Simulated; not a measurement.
# Cs2YCl6Na, PBE: a self-consistent calculation at fixed positions

Program: an electronic-structure code (development build), plane waves with its own PAW datasets. The cell is a slab in vacuum. It was generated, and needn't be a real material.

## Input

Lengths are in Å, energies in eV and positions fractional. Keys for the starting density, mixing and convergence are left out.

```yaml
crystal:
  lattice:
    - [7.362039, 0.0, 0.0]
    - [3.763123, 6.765732, 0.0]
    - [0.0, 0.0, 19.28340955]
  atoms:
    - { symbol: Cs, position: [0.469613, 0.428607, 0.54093341] }
    - { symbol: Cs, position: [0.779937, 0.785733, 0.38271092] }
    - { symbol: "Y", position: [0.120855, 0.122357, 0.47153271] }
    - { symbol: Cl, position: [0.809549, 0.271422, 0.38386766] }
    - { symbol: Cl, position: [0.98218, 0.922728, 0.54351595] }
    - { symbol: Cl, position: [0.482078, 0.939155, 0.53869622] }
    - { symbol: Cl, position: [0.303886, 0.29317, 0.38471094] }
    - { symbol: Cl, position: [0.97504, 0.414071, 0.53833144] }
    - { symbol: Cl, position: [0.279313, 0.793089, 0.38089746] }
    - { symbol: Na, position: [0.785613, 0.766982, 0.61910254] }
kpoints:
  mp_grid: { grid: [3, 3, 1], shift: [0.0, 0.5, 0.0] }
magnetization:
  spin_polarized: false
scf:
  occupations: { method: fermi_dirac }
hamiltonian:
  pseudopotentials: { kind: paw }
  xc: pbe
basis:
  ecutwfc: 420
efield:
  axis: 3
  dipole_correction: true
```

## Result

- Free energy: -23172.4581 eV per cell, -2317.2458 eV per atom (its zero depends on the PAW datasets)
- Energy extrapolated to zero smearing: -23172.4564 eV per cell
- Valence electrons: 80
- k-points at the start of the run: 5
- Spin: not polarised

Electrons near each atom are the smooth valence density's integral over a sphere (radii in Å: Cs 1.40, Y 1.40, Cl 1.28, Na 1.40). The spheres may overlap, only waves up to 11 Å⁻¹ are summed, and the values aren't ionic charges.

| Atom | Electrons |
|---|---|
| Cs 1 | 6.67 |
| Cs 2 | 6.67 |
| Y 3 | 8.89 |
| Cl 4 | 6.20 |
| Cl 5 | 6.24 |
| Cl 6 | 6.26 |
| Cl 7 | 6.17 |
| Cl 8 | 6.32 |
| Cl 9 | 6.18 |
| Na 10 | 8.24 |

Long-wave Fourier components of the smooth valence density, as its integral over the cell times exp(-iG·r), in electrons:

| h k l | d, Å | Re | Im |
|---|---|---|---|
| 0 0 1 | 19.283 | -67.5 | -8.53 |
| 0 0 2 | 9.642 | 37.2 | 9.31 |
| 0 1 0 | 6.766 | 7.85 | 1.27 |
| 1 1 0 | 6.500 | -7.02 | -5.14 |
| 1 0 0 | 6.434 | 7.94 | 1.68 |
| 0 0 3 | 6.428 | -5.83 | -1.05 |
| 0 1 1 | 6.384 | -13.1 | -0.04 |
| 0 1 -1 | 6.384 | -1.26 | 1.72 |
| 1 1 1 | 6.159 | 1.83 | 0.88 |
| 1 1 -1 | 6.159 | 8.42 | 10.5 |
| 1 0 1 | 6.103 | -13.3 | 0.09 |
| 1 0 -1 | 6.103 | -1.12 | 0.30 |
| 0 1 2 | 5.538 | 14.7 | -4.14 |
| 0 1 -2 | 5.538 | -3.73 | -7.26 |

This state isn't known to be the ground state.
